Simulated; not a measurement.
# Rh2TbSi2, PBE: a self-consistent calculation at fixed positions

Program: an electronic-structure code (development build), plane waves with its own PAW datasets. The cell is strained, with displaced atoms. It was generated, and needn't be a real material.

## Input

Lengths are in Å, energies in eV and positions fractional. Keys for the starting density, mixing and convergence are left out.

```yaml
crystal:
  lattice:
    - [-0.005149, 4.025653, 0.018261]
    - [4.028313, -0.005149, -0.053014]
    - [2.076914, 1.987749, -5.026288]
  atoms:
    - { symbol: Rh, position: [0.746207, 0.250646, 0.499017] }
    - { symbol: Rh, position: [0.254796, 0.745098, 0.504725] }
    - { symbol: Tb, position: [0.997524, 0.988645, 0.012098] }
    - { symbol: Si, position: [0.361134, 0.370554, 0.262785] }
    - { symbol: Si, position: [0.618059, 0.630654, 0.767653] }
kpoints:
  mp_grid: { grid: [5, 5, 4], shift: [0.5, 0.5, 0.0] }
magnetization:
  spin_polarized: false
scf:
  occupations: { method: fermi_dirac }
  lower_state_search: "off"
hamiltonian:
  pseudopotentials: { kind: paw }
  xc: pbe
basis:
  ecutwfc: 420
```

## Result

- Free energy: -24021.3785 eV per cell, -4804.2757 eV per atom (its zero depends on the PAW datasets)
- Energy extrapolated to zero smearing: -24020.9550 eV per cell
- Valence electrons: 61
- k-points at the start of the run: 51
- Spin: not polarised

Electrons near each atom are the smooth valence density's integral over a sphere (radii in Å: Rh 1.40, Tb 1.40, Si 1.40). The spheres may overlap, only waves up to 11 Å⁻¹ are summed, and the values aren't ionic charges.

| Atom | Electrons |
|---|---|
| Rh 1 | 16.63 |
| Rh 2 | 16.62 |
| Tb 3 | 16.89 |
| Si 4 | 4.04 |
| Si 5 | 3.84 |

Long-wave Fourier components of the smooth valence density, as its integral over the cell times exp(-iG·r), in electrons:

| h k l | d, Å | Re | Im |
|---|---|---|---|
| 0 0 1 | 5.008 | -13.0 | -0.86 |
| 0 1 1 | 3.771 | 10.9 | 0.21 |
| 1 0 0 | 3.747 | 10.4 | 0.04 |
| 1 0 1 | 3.724 | 12.0 | -0.75 |
| 0 1 0 | 3.703 | 10.6 | 0.97 |
| 1 -1 0 | 2.850 | -7.51 | -0.14 |
| 1 1 1 | 2.844 | -7.49 | 0.08 |
| 0 1 2 | 2.604 | 11.5 | -1.00 |
| 1 0 -1 | 2.581 | 11.3 | 1.08 |
| 1 0 2 | 2.558 | 9.71 | -1.45 |
| 0 1 -1 | 2.538 | 11.4 | 1.57 |
| 1 -1 -1 | 2.504 | 27.9 | 0.11 |
| 0 0 2 | 2.504 | 26.5 | -1.68 |
| 1 1 2 | 2.486 | 27.7 | -0.89 |

This state isn't known to be the ground state.
